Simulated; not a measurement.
# FeCo, PBEsol: a self-consistent calculation at fixed positions

Program: an electronic-structure code (development build), plane waves with its own PAW datasets. The cell is a known structure type with other elements put in, at an estimated volume. It was generated, and needn't be a real material.

## Input

Lengths are in Å, energies in eV and positions fractional. Keys for the starting density, mixing and convergence are left out.

```yaml
crystal:
  lattice:
    - [2.51867624, 0.0, 0.0]
    - [0.0, 2.51867624, 0.0]
    - [0.0, 0.0, 3.5619461]
  atoms:
    - { symbol: Fe, position: [0.0, 0.0, 0.0], spin: 2.59, spin_axis: [0.51835, -0.21249, -0.82835] }
    - { symbol: Co, position: [0.5, 0.5, 0.5], spin: 1.94, spin_axis: [-0.89718, -0.41583, 0.14886] }
kpoints:
  mp_grid: { grid: [7, 7, 5], shift: [0.0, 0.0, 0.0] }
magnetization:
  noncollinear: true
  spin_orbit: false
scf:
  occupations: { method: fermi_dirac, width: 0.0944 }
hamiltonian:
  pseudopotentials: { kind: paw }
  xc: pbesol
basis:
  ecutwfc: 420
```

## Result

The moments were held by a constraint that the input above leaves out: spin_locking {"lock_directions": true}.

- Free energy: -9541.5925 eV per cell, -4770.7962 eV per atom (its zero depends on the PAW datasets)
- Energy extrapolated to zero smearing: -9541.5409 eV per cell
- Valence electrons: 33
- k-points at the start of the run: 30
- Spin: spinor wavefunctions
- Total spin moment of the cell: about (1.1, -0.5, -1.8) μB

Electrons near each atom are the smooth valence density's integral over a sphere (radii in Å: Fe 1.40, Co 1.39). The spheres may overlap, only waves up to 11 Å⁻¹ are summed, and the values aren't ionic charges. The spin moments are the program's own, under a smooth weight round each atom that overlaps its neighbours', so an atom can show some of a neighbour's spin and they needn't add up to the total.

| Atom | Electrons | Spin moment (x, y, z), μB |
|---|---|---|
| Fe 1 | 15.97 | 1.07, -0.44, -1.71 |
| Co 2 | 17.01 | 0.02, -0.01, -0.03 |

Long-wave Fourier components of the smooth valence density, as its integral over the cell times exp(-iG·r), in electrons:

| h k l | d, Å | Re | Im |
|---|---|---|---|
| 0 0 1 | 3.562 | -1.15 | 0.00 |
| 0 1 0 | 2.519 | -1.20 | 0.00 |
| 1 0 0 | 2.519 | -1.20 | 0.00 |
| 0 1 1 | 2.057 | 18.3 | 0.00 |
| 0 1 -1 | 2.057 | 18.3 | 0.00 |
| 1 0 1 | 2.057 | 18.3 | 0.00 |
| 1 0 -1 | 2.057 | 18.3 | 0.00 |
| 0 0 2 | 1.781 | 15.9 | 0.00 |
| 1 1 0 | 1.781 | 15.9 | 0.00 |
| 1 -1 0 | 1.781 | 15.9 | 0.00 |
| 1 1 1 | 1.593 | -1.16 | 0.00 |
| 1 1 -1 | 1.593 | -1.16 | 0.00 |
| 1 -1 1 | 1.593 | -1.16 | 0.00 |
| 1 -1 -1 | 1.593 | -1.16 | 0.00 |
